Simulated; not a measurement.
# Co2N4C4S4, PBE: a self-consistent calculation at fixed positions

Program: an electronic-structure code (development build), plane waves with its own PAW datasets. The cell is disordered. It was generated, and needn't be a real material.

## Input

Lengths are in Å, energies in eV and positions fractional. Keys for the starting density, mixing and convergence are left out.

```yaml
crystal:
  lattice:
    - [6.898816, 0.402062, -1.221485]
    - [0.875774, 6.259713, -0.628213]
    - [-0.313379, 0.347241, 6.012535]
  atoms:
    - { symbol: Co, position: [0.419938, 0.000781, 0.409207] }
    - { symbol: Co, position: [0.156658, 0.110572, 0.784568] }
    - { symbol: "N", position: [0.768168, 0.70809, 0.574558] }
    - { symbol: "N", position: [0.869155, 0.271659, 0.276682] }
    - { symbol: "N", position: [0.106575, 0.813406, 0.446027] }
    - { symbol: "N", position: [0.020966, 0.880271, 0.064977] }
    - { symbol: C, position: [0.136226, 0.392821, 0.174526] }
    - { symbol: C, position: [0.727867, 0.021552, 0.795615] }
    - { symbol: C, position: [0.379653, 0.51235, 0.477025] }
    - { symbol: C, position: [0.85114, 0.660682, 0.219344] }
    - { symbol: S, position: [0.485025, 0.745974, 0.984422] }
    - { symbol: S, position: [0.78533, 0.414422, 0.86116] }
    - { symbol: S, position: [0.494258, 0.305877, 0.0812] }
    - { symbol: S, position: [0.136142, 0.581756, 0.791926] }
kpoints:
  mp_grid: { grid: [3, 3, 3], shift: [0.0, 0.5, 0.0] }
magnetization:
  spin_polarized: false
scf:
  occupations: { method: fermi_dirac }
  lower_state_search: "off"
hamiltonian:
  pseudopotentials: { kind: paw }
  xc: pbe
basis:
  ecutwfc: 420
```

## Result

- Free energy: -16350.8230 eV per cell, -1167.9159 eV per atom (its zero depends on the PAW datasets)
- Energy extrapolated to zero smearing: -16350.4575 eV per cell
- Valence electrons: 94
- k-points at the start of the run: 14
- Spin: not polarised

Electrons near each atom are the smooth valence density's integral over a sphere (radii in Å: Co 1.39, N 1.02, C 1.06, S 1.32). The spheres may overlap, only waves up to 11 Å⁻¹ are summed, and the values aren't ionic charges.

| Atom | Electrons |
|---|---|
| Co 1 | 15.64 |
| Co 2 | 15.69 |
| N 3 | 4.14 |
| N 4 | 4.10 |
| N 5 | 4.14 |
| N 6 | 4.12 |
| C 7 | 2.94 |
| C 8 | 2.88 |
| C 9 | 2.86 |
| C 10 | 2.87 |
| S 11 | 4.83 |
| S 12 | 4.78 |
| S 13 | 4.81 |
| S 14 | 4.76 |

Long-wave Fourier components of the smooth valence density, as its integral over the cell times exp(-iG·r), in electrons:

| h k l | d, Å | Re | Im |
|---|---|---|---|
| 1 0 0 | 6.700 | 2.41 | -14.5 |
| 0 1 0 | 6.211 | 16.1 | -2.12 |
| 0 0 1 | 5.881 | -1.57 | 3.84 |
| 1 1 0 | 5.103 | -10.5 | -15.6 |
| 1 0 -1 | 4.986 | 4.00 | -6.31 |
| 0 1 -1 | 4.277 | -13.5 | -9.39 |
| 0 1 1 | 4.264 | -5.01 | -3.54 |
| 1 1 -1 | 4.218 | 2.52 | -1.68 |
| 1 -1 0 | 4.153 | 0.24 | -13.1 |
| 1 0 1 | 4.011 | 14.3 | 14.4 |
| 1 -1 -1 | 3.625 | 12.6 | -10.7 |
| 1 1 1 | 3.570 | 18.3 | 4.35 |
| 2 0 0 | 3.350 | 2.10 | -0.32 |
| 2 1 0 | 3.237 | 3.23 | 2.53 |

This state isn't known to be the ground state.
